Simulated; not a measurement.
# Si2SmAg2, r2SCAN: a self-consistent calculation at fixed positions

Program: an electronic-structure code (development build), plane waves with its own PAW datasets. The cell is strained, with displaced atoms. It was generated, and needn't be a real material.

## Input

Lengths are in Å, energies in eV and positions fractional. Keys for the starting density, mixing and convergence are left out.

```yaml
crystal:
  lattice:
    - [-0.057681, 4.005155, -0.01508]
    - [4.213675, -0.057681, -0.041554]
    - [2.131272, 1.99307, -5.40293]
  atoms:
    - { symbol: Si, position: [0.409811, 0.389907, 0.229018] }
    - { symbol: Si, position: [0.637584, 0.616591, 0.728731] }
    - { symbol: Sm, position: [0.913668, 0.107208, 0.999053] }
    - { symbol: Ag, position: [0.696226, 0.205868, 0.528079] }
    - { symbol: Ag, position: [0.226457, 0.794651, 0.528998] }
kpoints:
  mp_grid: { grid: [5, 5, 4], shift: [0.0, 0.0, 0.5] }
magnetization:
  spin_polarized: true
scf:
  occupations: { method: fermi_dirac }
hamiltonian:
  pseudopotentials: { kind: paw }
  xc: r2scan
basis:
  ecutwfc: 500
```

## Result

- Free energy: -24743.6209 eV per cell, -4948.7242 eV per atom (its zero depends on the PAW datasets)
- Energy extrapolated to zero smearing: -24743.5613 eV per cell
- Valence electrons: 62
- k-points at the start of the run: 50
- Spin: collinear
- Total spin moment of the cell: about 5.6 μB

Electrons near each atom are the smooth valence density's integral over a sphere (radii in Å: Si 1.40, Sm 1.40, Ag 1.40). The spheres may overlap, only waves up to 11 Å⁻¹ are summed, and the values aren't ionic charges. The spin moments are the program's own, from other spheres that don't overlap.

| Atom | Electrons | Spin moment, μB |
|---|---|---|
| Si 1 | 3.51 | -0.01 |
| Si 2 | 3.98 | -0.01 |
| Sm 3 | 13.84 | 5.39 |
| Ag 4 | 18.58 | -0.01 |
| Ag 5 | 18.63 | 0.00 |

Long-wave Fourier components of the smooth valence density, as the integral over the cell of the density times exp(-iG·r), in electrons:

| h k l | d, Å | Re | Im |
|---|---|---|---|
| 0 0 1 | 5.374 | -19.7 | 5.98 |
| 0 1 1 | 3.948 | -2.15 | -5.59 |
| 0 1 0 | 3.895 | 13.6 | -6.73 |
| 1 0 1 | 3.762 | 9.40 | 5.75 |
| 1 0 0 | 3.743 | 3.61 | 5.20 |
| 1 -1 0 | 2.944 | -18.8 | 1.68 |
| 1 1 1 | 2.862 | -12.6 | -2.52 |
| 0 1 2 | 2.756 | 13.7 | -6.96 |
| 0 1 -1 | 2.702 | 0.79 | -6.19 |
| 0 0 2 | 2.687 | 27.8 | -8.45 |
| 1 0 2 | 2.680 | 5.36 | 4.48 |
| 1 0 -1 | 2.659 | 9.36 | 4.52 |
| 1 -1 -1 | 2.591 | 22.6 | 15.9 |
| 1 -1 1 | 2.573 | 24.3 | 8.28 |

This state isn't known to be the ground state. An open f shell has many self-consistent states, and a run often ends in a higher one.
